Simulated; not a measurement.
# Cl4F8O2S2, r2SCAN: a self-consistent calculation at fixed positions

Program: an electronic-structure code (development build), plane waves with its own PAW datasets. The cell is a known structure type with other elements put in, at an estimated volume. It was generated, and needn't be a real material.

## Input

Lengths are in Å, energies in eV and positions fractional. Keys for the starting density, mixing and convergence are left out.

```yaml
crystal:
  lattice:
    - [6.015655, 0.0, 0.0]
    - [3.007827, -6.577415, 0.0]
    - [0.0, 0.0, -6.443265]
  atoms:
    - { symbol: Cl, position: [0.56461, 0.87078, 0.75] }
    - { symbol: Cl, position: [0.43539, 0.12922, 0.25] }
    - { symbol: F, position: [0.114, 0.2166, 0.9481] }
    - { symbol: F, position: [0.886, 0.7834, 0.4481] }
    - { symbol: F, position: [0.3306, 0.7834, 0.0519] }
    - { symbol: F, position: [0.6694, 0.2166, 0.5519] }
    - { symbol: F, position: [0.886, 0.7834, 0.0519] }
    - { symbol: F, position: [0.114, 0.2166, 0.5519] }
    - { symbol: F, position: [0.6694, 0.2166, 0.9481] }
    - { symbol: F, position: [0.3306, 0.7834, 0.4481] }
    - { symbol: Cl, position: [0.24244, 0.51512, 0.75] }
    - { symbol: Cl, position: [0.75756, 0.48488, 0.25] }
    - { symbol: O, position: [0.7729, 0.4542, 0.75] }
    - { symbol: O, position: [0.2271, 0.5458, 0.25] }
    - { symbol: S, position: [0.89406, 0.21188, 0.75] }
    - { symbol: S, position: [0.10594, 0.78812, 0.25] }
kpoints:
  mp_grid: { grid: [4, 3, 3], shift: [0.5, 0.0, 0.5] }
magnetization:
  spin_polarized: false
scf:
  occupations: { method: fermi_dirac }
  lower_state_search: "off"
hamiltonian:
  pseudopotentials: { kind: paw }
  xc: r2scan
basis:
  ecutwfc: 500
```

## Result

- Free energy: -13736.8128 eV per cell, -858.5508 eV per atom (its zero depends on the PAW datasets)
- Energy extrapolated to zero smearing: -13736.3543 eV per cell
- Valence electrons: 108
- k-points at the start of the run: 12
- Spin: not polarised

Electrons near each atom are the smooth valence density's integral over a sphere (radii in Å: Cl 1.28, F 0.96, O 0.95, S 1.32). The spheres may overlap, only waves up to 11 Å⁻¹ are summed, and the values aren't ionic charges.

| Atom | Electrons |
|---|---|
| Cl 1 | 5.76 |
| Cl 2 | 5.76 |
| F 3 | 6.62 |
| F 4 | 6.62 |
| F 5 | 6.62 |
| F 6 | 6.62 |
| F 7 | 6.62 |
| F 8 | 6.62 |
| F 9 | 6.62 |
| F 10 | 6.62 |
| Cl 11 | 5.76 |
| Cl 12 | 5.76 |
| O 13 | 5.60 |
| O 14 | 5.60 |
| S 15 | 6.32 |
| S 16 | 6.32 |

Long-wave Fourier components of the smooth valence density, as its integral over the cell times exp(-iG·r), in electrons:

| h k l | d, Å | Re | Im |
|---|---|---|---|
| 0 1 0 | 6.577 | -1.23 | 0.00 |
| 1 0 0 | 5.471 | 5.49 | 0.00 |
| 1 1 0 | 5.471 | 5.49 | 0.00 |
| 0 1 1 | 4.603 | 17.7 | 0.00 |
| 0 1 -1 | 4.603 | -17.7 | 0.00 |
| 1 0 1 | 4.170 | -10.2 | 0.00 |
| 1 0 -1 | 4.170 | 10.2 | 0.00 |
| 1 1 1 | 4.170 | 10.2 | 0.00 |
| 1 1 -1 | 4.170 | -10.2 | 0.00 |
| 1 2 0 | 3.543 | -14.0 | 0.00 |
| 1 -1 0 | 3.543 | -14.0 | 0.00 |
| 0 2 0 | 3.289 | -30.9 | 0.00 |
| 0 0 2 | 3.222 | 6.84 | 0.00 |
| 1 2 1 | 3.105 | 11.7 | 0.00 |

This state isn't known to be the ground state.
